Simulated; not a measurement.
# In2Sb4S8Cl2, LDA: a self-consistent calculation at fixed positions

Program: an electronic-structure code (development build), plane waves with its own PAW datasets. The cell is a slab in vacuum. It was generated, and needn't be a real material.

## Input

Lengths are in Å, energies in eV and positions fractional. Keys for the starting density, mixing and convergence are left out.

```yaml
crystal:
  lattice:
    - [10.2378, 0.0, 0.0]
    - [-4.899488, 10.355479, 0.0]
    - [0.0, 0.0, 21.04353497]
  atoms:
    - { symbol: In, position: [0.838259, 0.608019, 0.57461549] }
    - { symbol: In, position: [0.068148, 0.470253, 0.50621122] }
    - { symbol: Sb, position: [0.688841, 0.789715, 0.44223382] }
    - { symbol: Sb, position: [0.291373, 0.23477, 0.44952018] }
    - { symbol: Sb, position: [0.640935, 0.105226, 0.5016644] }
    - { symbol: Sb, position: [0.256742, 0.929454, 0.571931] }
    - { symbol: S, position: [0.452798, 0.169352, 0.55961018] }
    - { symbol: S, position: [0.472585, 0.879236, 0.49229975] }
    - { symbol: S, position: [0.831895, 0.008429, 0.42903087] }
    - { symbol: S, position: [0.182572, 0.01303, 0.46109296] }
    - { symbol: S, position: [0.787904, 0.797977, 0.54695344] }
    - { symbol: S, position: [0.099496, 0.228213, 0.52139084] }
    - { symbol: Cl, position: [0.650062, 0.484361, 0.46346271] }
    - { symbol: Cl, position: [0.339694, 0.53877, 0.41506153] }
    - { symbol: S, position: [0.892465, 0.410656, 0.58493848] }
    - { symbol: S, position: [0.053122, 0.650654, 0.47875383] }
kpoints:
  mp_grid: { grid: [2, 2, 1], shift: [0.5, 0.5, 0.0] }
magnetization:
  spin_polarized: false
scf:
  occupations: { method: fermi_dirac }
hamiltonian:
  pseudopotentials: { kind: paw }
  xc: lda
basis:
  ecutwfc: 420
efield:
  axis: 3
  dipole_correction: true
  amplitude: 0.08
```

## Result

- Free energy: -45297.4288 eV per cell, -2831.0893 eV per atom (its zero depends on the PAW datasets)
- Energy extrapolated to zero smearing: -45297.3552 eV per cell
- Valence electrons: 148
- k-points at the start of the run: 2
- Spin: not polarised

Electrons near each atom are the smooth valence density's integral over a sphere (radii in Å: In 1.40, Sb 1.40, S 1.32, Cl 1.28). The spheres may overlap, only waves up to 11 Å⁻¹ are summed, and the values aren't ionic charges.

| Atom | Electrons |
|---|---|
| In 1 | 11.30 |
| In 2 | 11.58 |
| Sb 3 | 13.02 |
| Sb 4 | 12.99 |
| Sb 5 | 12.87 |
| Sb 6 | 12.77 |
| S 7 | 5.09 |
| S 8 | 5.08 |
| S 9 | 5.18 |
| S 10 | 5.22 |
| S 11 | 5.20 |
| S 12 | 5.06 |
| Cl 13 | 6.06 |
| Cl 14 | 6.05 |
| S 15 | 5.22 |
| S 16 | 5.24 |

Long-wave Fourier components of the smooth valence density, as its integral over the cell times exp(-iG·r), in electrons:

| h k l | d, Å | Re | Im |
|---|---|---|---|
| 0 0 1 | 21.044 | -138 | 0.37 |
| 0 0 2 | 10.522 | 110 | 0.21 |
| 0 1 0 | 10.355 | 6.15 | 2.91 |
| 0 1 1 | 9.291 | -7.81 | -1.90 |
| 0 1 -1 | 9.291 | -4.89 | -1.49 |
| 1 0 0 | 9.254 | 1.37 | 2.31 |
| 1 -1 0 | 9.100 | -0.02 | -11.7 |
| 1 0 1 | 8.471 | -2.64 | 5.40 |
| 1 0 -1 | 8.471 | 0.44 | -9.74 |
| 1 -1 1 | 8.352 | 16.6 | -4.14 |
| 1 -1 -1 | 8.352 | -14.8 | 24.3 |
| 0 1 2 | 7.380 | 9.34 | -1.29 |
| 0 1 -2 | 7.380 | 3.93 | -1.91 |
| 0 0 3 | 7.014 | -72.8 | -2.20 |

This state isn't known to be the ground state.
